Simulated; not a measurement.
# Tm2Te2, r2SCAN: a self-consistent calculation at fixed positions

Program: an electronic-structure code (development build), plane waves with its own PAW datasets. The cell is a known structure type with other elements put in, at an estimated volume. It was generated, and needn't be a real material.

## Input

Lengths are in Å, energies in eV and positions fractional. Keys for the starting density, mixing and convergence are left out.

```yaml
crystal:
  lattice:
    - [6.33674839, 3.1683742, 3.1683742]
    - [3.1683742, 6.33674839, 3.1683742]
    - [3.1683742, 3.1683742, 6.33674839]
  atoms:
    - { symbol: Tm, position: [0.0, 0.0, 0.0], spin: 1.0 }
    - { symbol: Tm, position: [0.5, 0.5, 0.5], spin: -1.0 }
    - { symbol: Te, position: [0.25, 0.25, 0.25] }
    - { symbol: Te, position: [0.75, 0.75, 0.75] }
kpoints:
  mp_grid: { grid: [5, 5, 5], shift: [0.0, 0.0, 0.0] }
magnetization:
  spin_polarized: true
scf:
  occupations: { method: fermi_dirac }
  lower_state_search: "off"
hamiltonian:
  pseudopotentials: { kind: paw }
  xc: r2scan
basis:
  ecutwfc: 500
```

## Result

- Free energy: -39842.4460 eV per cell, -9960.6115 eV per atom (its zero depends on the PAW datasets)
- Energy extrapolated to zero smearing: -39842.3749 eV per cell
- Valence electrons: 78
- k-points at the start of the run: 19
- Spin: collinear
- Total spin moment of the cell: about 0.0 μB

Electrons near each atom are the smooth valence density's integral over a sphere (radii in Å: Tm 1.40, Te 1.40). The spheres may overlap, only waves up to 11 Å⁻¹ are summed, and the values aren't ionic charges. The spin moments are the program's own, from other spheres that don't overlap.

| Atom | Electrons | Spin moment, μB |
|---|---|---|
| Tm 1 | 20.82 | 1.24 |
| Tm 2 | 20.82 | -1.24 |
| Te 3 | 14.30 | 0.00 |
| Te 4 | 14.30 | 0.00 |

Long-wave Fourier components of the smooth valence density, as its integral over the cell times exp(-iG·r), in electrons:

| h k l | d, Å | Re | Im |
|---|---|---|---|
| 2 2 2 | 3.659 | 12.8 | 0.00 |
| 0 1 1 | 3.659 | 12.8 | 0.00 |
| 1 1 0 | 3.659 | 12.8 | 0.00 |
| 1 0 1 | 3.659 | 12.8 | 0.00 |
| 1 1 2 | 3.168 | 52.3 | 0.00 |
| 1 2 1 | 3.168 | 52.3 | 0.00 |
| 2 1 1 | 3.168 | 52.3 | 0.00 |
| 2 3 3 | 2.240 | 39.7 | 0.00 |
| 3 2 3 | 2.240 | 39.7 | 0.00 |
| 3 3 2 | 2.240 | 39.7 | 0.00 |
| 0 1 -1 | 2.240 | 39.7 | 0.00 |
| 1 0 -1 | 2.240 | 39.7 | 0.00 |
| 1 -1 0 | 2.240 | 39.7 | 0.00 |
| 3 3 4 | 1.911 | 11.4 | 0.00 |

This state isn't known to be the ground state. An open f shell has many self-consistent states, and a run often ends in a higher one.
